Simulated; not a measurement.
# O8Si3, r2SCAN: a self-consistent calculation at fixed positions

Program: an electronic-structure code (development build), plane waves with its own PAW datasets. The cell is a crystal's, with a point defect. It was generated, and needn't be a real material.

## Input

Lengths are in Å, energies in eV and positions fractional. Keys for the starting density, mixing and convergence are left out.

```yaml
crystal:
  lattice:
    - [-2.189299, 2.207593, 3.36187]
    - [4.535525, 0.005986, 0.098925]
    - [2.201271, 6.915803, -3.546069]
  atoms:
    - { symbol: O, position: [0.329084, 0.288327, 0.068078] }
    - { symbol: O, position: [0.838767, 0.292633, 0.567404] }
    - { symbol: O, position: [0.224251, 0.139162, 0.490548] }
    - { symbol: O, position: [0.721272, 0.142425, 0.994516] }
    - { symbol: O, position: [0.067315, 0.973913, 0.801406] }
    - { symbol: O, position: [0.568199, 0.97398, 0.299634] }
    - { symbol: O, position: [0.376902, 0.592396, 0.64687] }
    - { symbol: O, position: [0.873959, 0.589569, 0.143914] }
    - { symbol: Si, position: [0.003204, 0.01326, 0.999476] }
    - { symbol: Si, position: [0.504737, 0.007086, 0.50026] }
    - { symbol: Si, position: [0.622741, 0.26635, 0.128089] }
kpoints:
  mp_grid: { grid: [5, 5, 3], shift: [0.0, 0.5, 0.5] }
magnetization:
  spin_polarized: false
scf:
  occupations: { method: fermi_dirac }
hamiltonian:
  pseudopotentials: { kind: paw }
  xc: r2scan
total_charge: -2
basis:
  ecutwfc: 500
```

## Result

- Free energy: -6455.1734 eV per cell, -586.8339 eV per atom (its zero depends on the PAW datasets)
- Energy extrapolated to zero smearing: -6455.0701 eV per cell
- Valence electrons: 62
- k-points at the start of the run: 38
- Spin: not polarised

Electrons near each atom are the smooth valence density's integral over a sphere (radii in Å: O 0.95, Si 1.40). The spheres may overlap, only waves up to 11 Å⁻¹ are summed, and the values aren't ionic charges.

| Atom | Electrons |
|---|---|
| O 1 | 6.19 |
| O 2 | 5.61 |
| O 3 | 5.68 |
| O 4 | 6.13 |
| O 5 | 5.66 |
| O 6 | 6.03 |
| O 7 | 5.53 |
| O 8 | 6.13 |
| Si 9 | 6.32 |
| Si 10 | 6.23 |
| Si 11 | 10.35 |

Long-wave Fourier components of the smooth valence density, as its integral over the cell times exp(-iG·r), in electrons:

| h k l | d, Å | Re | Im |
|---|---|---|---|
| 0 0 1 | 7.755 | 2.11 | -2.14 |
| 1 0 0 | 4.044 | -1.14 | 1.17 |
| 0 1 1 | 3.922 | -1.60 | -1.22 |
| 0 0 2 | 3.878 | 9.05 | -12.0 |
| 0 1 0 | 3.867 | 8.43 | -12.4 |
| 1 -1 0 | 3.830 | -1.07 | -1.37 |
| 1 0 1 | 3.736 | 9.41 | 11.7 |
| 1 -1 -1 | 3.715 | 8.16 | -11.9 |
| 1 0 -1 | 3.453 | -3.17 | -0.19 |
| 0 1 2 | 3.220 | -2.23 | -0.21 |
| 1 -1 1 | 3.208 | -1.18 | 0.05 |
| 0 1 -1 | 3.132 | 0.99 | -0.96 |
| 1 -1 -2 | 3.016 | 0.64 | -1.14 |
| 1 0 2 | 2.943 | 1.23 | 0.67 |

This state isn't known to be the ground state.
